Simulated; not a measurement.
# HoIn6Cr6, PBEsol: a self-consistent calculation at fixed positions

Program: an electronic-structure code (development build), plane waves with its own PAW datasets. The cell is a known structure type with other elements put in, then strained and with its atoms displaced. It was generated, and needn't be a real material.

## Input

Lengths are in Å, energies in eV and positions fractional. Keys for the starting density, mixing and convergence are left out.

```yaml
crystal:
  lattice:
    - [2.693455, 4.560992, 0.066459]
    - [-2.753081, 4.595417, 0.020543]
    - [0.073675, 0.0806, 8.464791]
  atoms:
    - { symbol: Ho, position: [0.994696, 0.005793, 0.997703] }
    - { symbol: In, position: [0.339324, 0.319312, 0.505228] }
    - { symbol: In, position: [0.657585, 0.667517, 0.497093] }
    - { symbol: In, position: [0.338501, 0.328498, 0.994888] }
    - { symbol: In, position: [0.661885, 0.678973, 0.003086] }
    - { symbol: In, position: [0.000564, 0.008251, 0.34111] }
    - { symbol: In, position: [0.988684, 0.997522, 0.658647] }
    - { symbol: Cr, position: [0.486183, 0.500845, 0.259194] }
    - { symbol: Cr, position: [0.49289, 0.016246, 0.256164] }
    - { symbol: Cr, position: [0.993786, 0.508532, 0.262223] }
    - { symbol: Cr, position: [0.007859, 0.497245, 0.743218] }
    - { symbol: Cr, position: [0.51364, 0.997306, 0.748779] }
    - { symbol: Cr, position: [0.490458, 0.501004, 0.739061] }
kpoints:
  mp_grid: { grid: [4, 4, 2], shift: [0.0, 0.0, 0.0] }
magnetization:
  spin_polarized: false
scf:
  occupations: { method: fermi_dirac }
  lower_state_search: "off"
hamiltonian:
  pseudopotentials: { kind: paw }
  xc: pbesol
basis:
  ecutwfc: 420
```

## Result

- Free energy: -64448.0357 eV per cell, -4957.5412 eV per atom (its zero depends on the PAW datasets)
- Energy extrapolated to zero smearing: -64447.5415 eV per cell
- Valence electrons: 183
- k-points at the start of the run: 20
- Spin: not polarised

Electrons near each atom are the smooth valence density's integral over a sphere (radii in Å: Ho 1.40, In 1.40, Cr 1.40). The spheres may overlap, only waves up to 11 Å⁻¹ are summed, and the values aren't ionic charges.

| Atom | Electrons |
|---|---|
| Ho 1 | 19.07 |
| In 2 | 12.02 |
| In 3 | 11.97 |
| In 4 | 11.92 |
| In 5 | 11.88 |
| In 6 | 11.78 |
| In 7 | 11.79 |
| Cr 8 | 13.60 |
| Cr 9 | 13.61 |
| Cr 10 | 13.57 |
| Cr 11 | 13.58 |
| Cr 12 | 13.63 |
| Cr 13 | 13.63 |

Long-wave Fourier components of the smooth valence density, as its integral over the cell times exp(-iG·r), in electrons:

| h k l | d, Å | Re | Im |
|---|---|---|---|
| 0 0 1 | 8.463 | 2.78 | 0.63 |
| 0 1 0 | 4.707 | -4.63 | -1.60 |
| 1 0 0 | 4.654 | -7.67 | -0.20 |
| 1 1 0 | 4.577 | -6.76 | 3.62 |
| 0 0 2 | 4.231 | -20.5 | 1.66 |
| 0 1 -1 | 4.123 | 8.53 | -0.01 |
| 1 0 1 | 4.121 | 6.27 | 0.51 |
| 0 1 1 | 4.105 | 8.09 | 0.31 |
| 1 1 1 | 4.059 | 4.03 | 0.42 |
| 1 0 -1 | 4.036 | 7.32 | 0.32 |
| 1 1 -1 | 3.994 | 7.94 | 0.30 |
| 1 0 2 | 3.170 | 10.5 | 2.03 |
| 0 1 -2 | 3.155 | 11.8 | -0.64 |
| 0 1 2 | 3.139 | 12.8 | 0.40 |

This state isn't known to be the ground state.
